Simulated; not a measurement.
# Ni2Ti2O6, PBE: a self-consistent calculation at fixed positions

Program: an electronic-structure code (development build), plane waves with its own PAW datasets. The cell matches entry 9007389 of the Crystallography Open Database, at 1.047 times its volume per atom.

## Input

Lengths are in Å, energies in eV and positions fractional. Keys for the starting density, mixing and convergence are left out.

```yaml
crystal:
  lattice:
    - [2.55510274, 1.47518708, 4.66882939]
    - [-2.55510274, 1.47518708, 4.66882939]
    - [0.0, -2.95037415, 4.66882939]
  atoms:
    - { symbol: Ni, position: [0.3506, 0.3506, 0.3506], spin: -0.32 }
    - { symbol: Ni, position: [0.6494, 0.6494, 0.6494], spin: 0.32 }
    - { symbol: Ti, position: [0.1445, 0.1445, 0.1445], spin: 0.47 }
    - { symbol: Ti, position: [0.8555, 0.8555, 0.8555], spin: -0.47 }
    - { symbol: O, position: [0.5606, 0.9482, 0.2277] }
    - { symbol: O, position: [0.2277, 0.5606, 0.9482] }
    - { symbol: O, position: [0.9482, 0.2277, 0.5606] }
    - { symbol: O, position: [0.4394, 0.0518, 0.7723] }
    - { symbol: O, position: [0.7723, 0.4394, 0.0518] }
    - { symbol: O, position: [0.0518, 0.7723, 0.4394] }
kpoints:
  mp_grid: { grid: [4, 4, 4], shift: [0.5, 0.5, 0.5] }
magnetization:
  spin_polarized: true
scf:
  occupations: { method: fermi_dirac }
hamiltonian:
  pseudopotentials: { kind: paw }
  xc: pbe
basis:
  ecutwfc: 420
```

## Result

- Free energy: -20089.2349 eV per cell, -2008.9235 eV per atom (its zero depends on the PAW datasets)
- Valence electrons: 96
- Spin: collinear
- Total spin moment of the cell: about 0.0 μB

Electrons near each atom are the smooth valence density's integral over a sphere (radii in Å: Ni 1.38, Ti 1.40, O 0.95). The spheres may overlap, only waves up to 11 Å⁻¹ are summed, and the values aren't ionic charges. The spin moments are the program's own, from other spheres that don't overlap.

| Atom | Electrons | Spin moment, μB |
|---|---|---|
| Ni 1 | 17.44 | -1.53 |
| Ni 2 | 17.44 | 1.53 |
| Ti 3 | 11.89 | 0.02 |
| Ti 4 | 11.89 | -0.02 |
| O 5 | 5.71 | 0.00 |
| O 6 | 5.71 | 0.00 |
| O 7 | 5.71 | 0.00 |
| O 8 | 5.71 | 0.00 |
| O 9 | 5.71 | 0.00 |
| O 10 | 5.71 | 0.00 |

Long-wave Fourier components of the smooth valence density, as its integral over the cell times exp(-iG·r), in electrons:

| h k l | d, Å | Re | Im |
|---|---|---|---|
| 1 1 1 | 4.669 | 9.91 | 0.00 |
| 0 0 1 | 4.220 | -5.44 | 0.00 |
| 0 1 0 | 4.220 | -5.44 | 0.00 |
| 1 0 0 | 4.220 | -5.44 | 0.00 |
| 1 1 0 | 3.741 | -16.0 | 0.00 |
| 0 1 1 | 3.741 | -16.0 | 0.00 |
| 1 0 1 | 3.741 | -16.0 | 0.00 |
| 1 1 2 | 2.746 | -30.4 | 0.00 |
| 1 2 1 | 2.746 | -30.4 | 0.00 |
| 2 1 1 | 2.746 | -30.4 | 0.00 |
| 0 1 -1 | 2.555 | 25.8 | 0.00 |
| 1 0 -1 | 2.555 | 25.8 | 0.00 |
| 1 -1 0 | 2.555 | 25.8 | 0.00 |
| 2 2 1 | 2.367 | -2.38 | 0.00 |

This state isn't known to be the ground state.
